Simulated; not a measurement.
# NiAs, PBE +U: a self-consistent calculation at fixed positions

Program: an electronic-structure code (development build), plane waves with its own PAW datasets. The cell is a known structure type with other elements put in, at an estimated volume. It was generated, and needn't be a real material.

## Input

Lengths are in Å, energies in eV and positions fractional. Keys for the starting density, mixing and convergence are left out.

```yaml
crystal:
  lattice:
    - [0.0, 2.51321184, 2.51321184]
    - [2.51321184, 0.0, 2.51321184]
    - [2.51321184, 2.51321184, 0.0]
  atoms:
    - { symbol: Ni, position: [0.0, 0.0, 0.0], spin: 3.0 }
    - { symbol: As, position: [0.5, 0.5, 0.5] }
kpoints:
  mp_grid: { grid: [6, 6, 6], shift: [0.0, 0.0, 0.0] }
magnetization:
  spin_polarized: true
scf:
  occupations: { method: fermi_dirac, width: 0.0309 }
hamiltonian:
  pseudopotentials: { kind: paw }
  xc: pbe
  hubbard:
    projectors: all-electron-ortho-atomic
    sites: [{ species: Ni, l: d, u_eff: 5.49 }]
basis:
  ecutwfc: 420
```

## Result

- Free energy: -10693.5068 eV per cell, -5346.7534 eV per atom (its zero depends on the PAW datasets)
- Energy extrapolated to zero smearing: -10693.5057 eV per cell
- Valence electrons: 33
- k-points at the start of the run: 112 (the crystal's symmetry wasn't imposed)
- Spin: collinear
- Total spin moment of the cell: about 0.5 μB

Electrons near each atom are the smooth valence density's integral over a sphere (radii in Å: Ni 1.38, As 1.40). The spheres may overlap, only waves up to 11 Å⁻¹ are summed, and the values aren't ionic charges. The spin moments are the program's own, from other spheres that don't overlap.

| Atom | Electrons | Spin moment, μB |
|---|---|---|
| Ni 1 | 17.66 | 0.72 |
| As 2 | 14.08 | -0.11 |

Eigenvalues of the Hubbard occupation matrices (spin up; spin down):

- Ni 1 3d: 0.90 0.94 0.98 0.98 0.98; 0.30 0.81 0.98 0.98 0.98

Long-wave Fourier components of the smooth valence density, as the integral over the cell of the density times exp(-iG·r), in electrons:

| h k l | d, Å | Re | Im |
|---|---|---|---|
| 0 0 1 | 2.902 | 3.61 | 0.00 |
| 0 1 0 | 2.902 | 3.61 | 0.00 |
| 1 0 0 | 2.902 | 3.61 | 0.00 |
| 1 1 1 | 2.902 | 3.61 | 0.00 |
| 0 1 1 | 2.513 | 21.1 | 0.00 |
| 1 0 1 | 2.513 | 21.2 | 0.00 |
| 1 1 0 | 2.513 | 21.2 | 0.00 |
| 1 2 1 | 1.777 | 15.7 | 0.00 |
| 2 1 1 | 1.777 | 15.8 | 0.00 |
| 0 1 -1 | 1.777 | 15.8 | 0.00 |
| 1 0 -1 | 1.777 | 15.7 | 0.00 |
| 1 1 2 | 1.777 | 15.7 | 0.00 |
| 1 -1 0 | 1.777 | 15.7 | 0.00 |
| 0 1 2 | 1.516 | 2.70 | 0.00 |

This state isn't known to be the ground state.
